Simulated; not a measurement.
# PrSi2Ag2, r2SCAN: a self-consistent calculation at fixed positions

Program: an electronic-structure code (development build), plane waves with its own PAW datasets. The cell is a known structure type with other elements put in, at an estimated volume. It was generated, and needn't be a real material.

## Input

Lengths are in Å, energies in eV and positions fractional. Keys for the starting density, mixing and convergence are left out.

```yaml
crystal:
  lattice:
    - [0.0, 4.400407, 0.0]
    - [4.400407, 0.0, 0.0]
    - [2.200203, 2.200203, -5.210335]
  atoms:
    - { symbol: Pr, position: [0.0, 0.0, 0.0] }
    - { symbol: Si, position: [0.39, 0.39, 0.22] }
    - { symbol: Si, position: [0.61, 0.61, 0.78] }
    - { symbol: Ag, position: [0.75, 0.25, 0.5] }
    - { symbol: Ag, position: [0.25, 0.75, 0.5] }
kpoints:
  mp_grid: { grid: [5, 5, 4], shift: [0.5, 0.5, 0.5] }
magnetization:
  spin_polarized: false
scf:
  occupations: { method: cold, width: 0.0786 }
hamiltonian:
  pseudopotentials: { kind: paw }
  xc: r2scan
basis:
  ecutwfc: 500
```

## Result

- Free energy: -23435.2293 eV per cell, -4687.0459 eV per atom (its zero depends on the PAW datasets)
- Energy extrapolated to zero smearing: -23435.2205 eV per cell
- Valence electrons: 59
- k-points at the start of the run: 30
- Spin: not polarised

Electrons near each atom are the smooth valence density's integral over a sphere (radii in Å: Pr 1.40, Si 1.40, Ag 1.40). The spheres may overlap, only waves up to 11 Å⁻¹ are summed, and the values aren't ionic charges.

| Atom | Electrons |
|---|---|
| Pr 1 | 10.32 |
| Si 2 | 3.42 |
| Si 3 | 3.42 |
| Ag 4 | 18.20 |
| Ag 5 | 18.20 |

Long-wave Fourier components of the smooth valence density, as its integral over the cell times exp(-iG·r), in electrons:

| h k l | d, Å | Re | Im |
|---|---|---|---|
| 0 0 1 | 5.210 | -22.3 | 0.00 |
| 0 1 0 | 4.054 | 4.68 | 0.00 |
| 0 1 1 | 4.054 | 4.68 | 0.00 |
| 1 0 0 | 4.054 | 4.68 | 0.00 |
| 1 0 1 | 4.054 | 4.68 | 0.00 |
| 1 -1 0 | 3.112 | -17.8 | 0.00 |
| 1 1 1 | 3.112 | -17.8 | 0.00 |
| 0 1 2 | 2.727 | 5.51 | 0.00 |
| 0 1 -1 | 2.727 | 5.52 | 0.00 |
| 1 0 2 | 2.727 | 5.51 | 0.00 |
| 1 0 -1 | 2.727 | 5.52 | 0.00 |
| 1 1 0 | 2.671 | 27.9 | 0.00 |
| 1 1 2 | 2.671 | 27.9 | 0.00 |
| 1 -1 1 | 2.671 | 27.9 | 0.00 |

This state isn't known to be the ground state.
